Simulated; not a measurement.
# ZnWO6Sr2, PBE: a self-consistent calculation at fixed positions

Program: an electronic-structure code (development build), plane waves with its own PAW datasets. The cell is strained, with displaced atoms. It was generated, and needn't be a real material.

## Input

Lengths are in Å, energies in eV and positions fractional. Keys for the starting density, mixing and convergence are left out.

```yaml
crystal:
  lattice:
    - [-0.047007, 3.947226, 3.977451]
    - [3.895561, -0.006408, 3.936851]
    - [3.869218, 3.880283, 0.019935]
  atoms:
    - { symbol: Zn, position: [0.425083, 0.556517, 0.512263] }
    - { symbol: W, position: [0.999988, 0.979017, 0.000152] }
    - { symbol: O, position: [0.760301, 0.270116, 0.277053] }
    - { symbol: O, position: [0.264786, 0.739412, 0.255364] }
    - { symbol: O, position: [0.290011, 0.751827, 0.692621] }
    - { symbol: O, position: [0.708966, 0.277199, 0.753001] }
    - { symbol: O, position: [0.2721, 0.280156, 0.738304] }
    - { symbol: O, position: [0.693086, 0.7452, 0.254742] }
    - { symbol: Sr, position: [0.226222, 0.260167, 0.218116] }
    - { symbol: Sr, position: [0.768747, 0.734579, 0.75778] }
kpoints:
  mp_grid: { grid: [4, 4, 4], shift: [0.0, 0.5, 0.0] }
magnetization:
  spin_polarized: false
scf:
  occupations: { method: fermi_dirac }
  lower_state_search: "off"
hamiltonian:
  pseudopotentials: { kind: paw }
  xc: pbe
basis:
  ecutwfc: 420
```

## Result

- Free energy: -24196.2517 eV per cell, -2419.6252 eV per atom (its zero depends on the PAW datasets)
- Energy extrapolated to zero smearing: -24196.2453 eV per cell
- Valence electrons: 82
- k-points at the start of the run: 32
- Spin: not polarised

Electrons near each atom are the smooth valence density's integral over a sphere (radii in Å: Zn 1.40, W 1.40, O 0.95, Sr 1.40). The spheres may overlap, only waves up to 11 Å⁻¹ are summed, and the values aren't ionic charges.

| Atom | Electrons |
|---|---|
| Zn 1 | 15.31 |
| W 2 | 12.25 |
| O 3 | 5.61 |
| O 4 | 5.83 |
| O 5 | 5.97 |
| O 6 | 5.62 |
| O 7 | 5.74 |
| O 8 | 5.68 |
| Sr 9 | 8.14 |
| Sr 10 | 8.07 |

Long-wave Fourier components of the smooth valence density, as its integral over the cell times exp(-iG·r), in electrons:

| h k l | d, Å | Re | Im |
|---|---|---|---|
| 1 0 0 | 4.590 | -2.46 | -4.72 |
| 0 1 0 | 4.527 | -3.51 | 4.76 |
| 1 1 1 | 4.516 | -8.72 | 0.75 |
| 0 0 1 | 4.486 | -1.64 | 0.61 |
| 1 1 0 | 3.947 | 16.9 | -0.39 |
| 1 0 1 | 3.916 | 16.1 | 2.64 |
| 0 1 1 | 3.905 | 16.1 | -5.54 |
| 2 1 1 | 2.801 | 14.2 | 1.48 |
| 1 -1 0 | 2.792 | 12.0 | 6.32 |
| 1 0 -1 | 2.783 | 14.2 | 5.93 |
| 1 2 1 | 2.769 | 14.8 | 1.70 |
| 0 1 -1 | 2.759 | 13.7 | -2.10 |
| 1 1 2 | 2.740 | 14.3 | 3.03 |
| 2 1 0 | 2.394 | -0.39 | -2.74 |

This state isn't known to be the ground state.
